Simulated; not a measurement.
# Br10Re4, PBE: a self-consistent calculation at fixed positions

Program: an electronic-structure code (development build), plane waves with its own PAW datasets. The cell is a slab in vacuum. It was generated, and needn't be a real material.

## Input

Lengths are in Å, energies in eV and positions fractional. Keys for the starting density, mixing and convergence are left out.

```yaml
crystal:
  lattice:
    - [7.289464, 0.0, 0.0]
    - [-0.093769, -13.5514, 0.0]
    - [0.0, 0.0, 20.33453312]
  atoms:
    - { symbol: Br, position: [0.347284, 0.908168, 0.43991385] }
    - { symbol: Br, position: [0.662961, 0.155793, 0.49350853] }
    - { symbol: Br, position: [0.851858, 0.949229, 0.43352946] }
    - { symbol: Br, position: [0.165273, 0.119701, 0.50459254] }
    - { symbol: Re, position: [0.926086, 0.245859, 0.5824166] }
    - { symbol: Re, position: [0.078097, 0.909664, 0.55241249] }
    - { symbol: Re, position: [0.4336, 0.701174, 0.48720645] }
    - { symbol: Re, position: [0.580958, 0.365602, 0.44946459] }
    - { symbol: Br, position: [0.341507, 0.341251, 0.56425112] }
    - { symbol: Br, position: [0.693435, 0.805788, 0.56483894] }
    - { symbol: Br, position: [0.038141, 0.711248, 0.47858369] }
    - { symbol: Br, position: [0.968481, 0.345994, 0.45090827] }
    - { symbol: Br, position: [0.688403, 0.547115, 0.52103609] }
    - { symbol: Br, position: [0.310751, 0.515231, 0.4175834] }
kpoints:
  mp_grid: { grid: [3, 2, 1], shift: [0.5, 0.5, 0.0] }
magnetization:
  spin_polarized: false
scf:
  occupations: { method: fermi_dirac }
hamiltonian:
  pseudopotentials: { kind: paw }
  xc: pbe
basis:
  ecutwfc: 420
efield:
  axis: 3
  dipole_correction: true
```

## Result

- Free energy: -71281.1567 eV per cell, -5091.5112 eV per atom (its zero depends on the PAW datasets)
- Energy extrapolated to zero smearing: -71280.5238 eV per cell
- Valence electrons: 130
- k-points at the start of the run: 3
- Spin: not polarised

Electrons near each atom are the smooth valence density's integral over a sphere (radii in Å: Br 1.40, Re 1.40). The spheres may overlap, only waves up to 11 Å⁻¹ are summed, and the values aren't ionic charges.

| Atom | Electrons |
|---|---|
| Br 1 | 5.86 |
| Br 2 | 5.87 |
| Br 3 | 5.88 |
| Br 4 | 5.86 |
| Re 5 | 12.92 |
| Re 6 | 12.87 |
| Re 7 | 12.86 |
| Re 8 | 12.89 |
| Br 9 | 5.90 |
| Br 10 | 5.92 |
| Br 11 | 5.88 |
| Br 12 | 5.90 |
| Br 13 | 5.89 |
| Br 14 | 5.90 |

Long-wave Fourier components of the smooth valence density, as its integral over the cell times exp(-iG·r), in electrons:

| h k l | d, Å | Re | Im |
|---|---|---|---|
| 0 0 1 | 20.334 | -121 | 0.71 |
| 0 1 0 | 13.551 | -0.61 | -3.74 |
| 0 1 1 | 11.277 | 3.93 | 8.07 |
| 0 1 -1 | 11.277 | -2.90 | -3.69 |
| 0 0 2 | 10.167 | 95.6 | -0.72 |
| 0 1 2 | 8.133 | -5.46 | -8.63 |
| 0 1 -2 | 8.133 | 4.78 | 12.3 |
| 1 0 0 | 7.289 | 1.73 | 0.95 |
| 1 0 1 | 6.862 | -2.88 | 9.19 |
| 1 0 -1 | 6.862 | 1.77 | -10.7 |
| 0 0 3 | 6.778 | -62.3 | -0.36 |
| 0 2 0 | 6.776 | -17.8 | 21.5 |
| 1 -1 0 | 6.438 | 10.1 | 4.32 |
| 0 2 1 | 6.428 | 17.7 | -28.1 |

This state isn't known to be the ground state.
